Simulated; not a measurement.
# Co2Pr2Al, PBE: a self-consistent calculation at fixed positions

Program: an electronic-structure code (development build), plane waves with its own PAW datasets. The cell matches entry 8104101 of the Crystallography Open Database, at 0.963 times its volume per atom.

## Input

Lengths are in Å, energies in eV and positions fractional. Keys for the starting density, mixing and convergence are left out.

```yaml
crystal:
  lattice:
    - [-2.05365057, 2.75172981, 4.31547075]
    - [2.05365057, -2.75172981, 4.31547075]
    - [2.05365057, 2.75172981, -4.31547075]
  atoms:
    - { symbol: Co, position: [0.7307, 0.5, 0.2307] }
    - { symbol: Co, position: [0.2693, 0.5, 0.7693] }
    - { symbol: Pr, position: [0.29762, 0.79762, 0.5] }
    - { symbol: Pr, position: [0.70238, 0.20238, 0.5] }
    - { symbol: Al, position: [0.0, 0.0, 0.0] }
kpoints:
  mp_grid: { grid: [4, 5, 6], shift: [0.5, 0.5, 0.5] }
magnetization:
  spin_polarized: true
scf:
  occupations: { method: gaussian, width: 0.1792 }
hamiltonian:
  pseudopotentials: { kind: paw }
  xc: pbe
basis:
  ecutwfc: 420
```

## Result

- Free energy: -24660.4018 eV per cell, -4932.0804 eV per atom (its zero depends on the PAW datasets)
- Energy extrapolated to zero smearing: -24660.2890 eV per cell
- Valence electrons: 63
- k-points at the start of the run: 60
- Spin: collinear
- Total spin moment of the cell: about 3.8 μB

Electrons near each atom are the smooth valence density's integral over a sphere (radii in Å: Co 1.39, Pr 1.40, Al 1.40). The spheres may overlap, only waves up to 11 Å⁻¹ are summed, and the values aren't ionic charges. The spin moments are the program's own, from other spheres that don't overlap.

| Atom | Electrons | Spin moment, μB |
|---|---|---|
| Co 1 | 16.70 | -0.54 |
| Co 2 | 16.70 | -0.54 |
| Pr 3 | 10.54 | 2.05 |
| Pr 4 | 10.54 | 2.05 |
| Al 5 | 2.27 | 0.02 |

Long-wave Fourier components of the smooth valence density, as the integral over the cell of the density times exp(-iG·r), in electrons:

| h k l | d, Å | Re | Im |
|---|---|---|---|
| 0 1 -1 | 4.640 | -7.26 | 0.00 |
| 1 0 0 | 4.640 | -7.26 | 0.00 |
| 1 1 -1 | 4.316 | 16.9 | 0.00 |
| 0 1 0 | 3.709 | -22.4 | 0.00 |
| 1 0 -1 | 3.709 | -22.4 | 0.00 |
| 0 0 1 | 3.292 | -8.78 | 0.00 |
| 1 -1 0 | 3.292 | -8.78 | 0.00 |
| 1 -1 1 | 2.752 | -13.1 | 0.00 |
| 2 0 -1 | 2.617 | 10.5 | 0.00 |
| 0 2 -1 | 2.617 | 10.5 | 0.00 |
| 1 1 0 | 2.617 | 10.5 | 0.00 |
| 1 1 -2 | 2.617 | 10.5 | 0.00 |
| 1 2 -2 | 2.550 | 4.12 | 0.00 |
| 2 1 -1 | 2.550 | 4.12 | 0.00 |

This state isn't known to be the ground state. An open f shell has many self-consistent states, and a run often ends in a higher one.
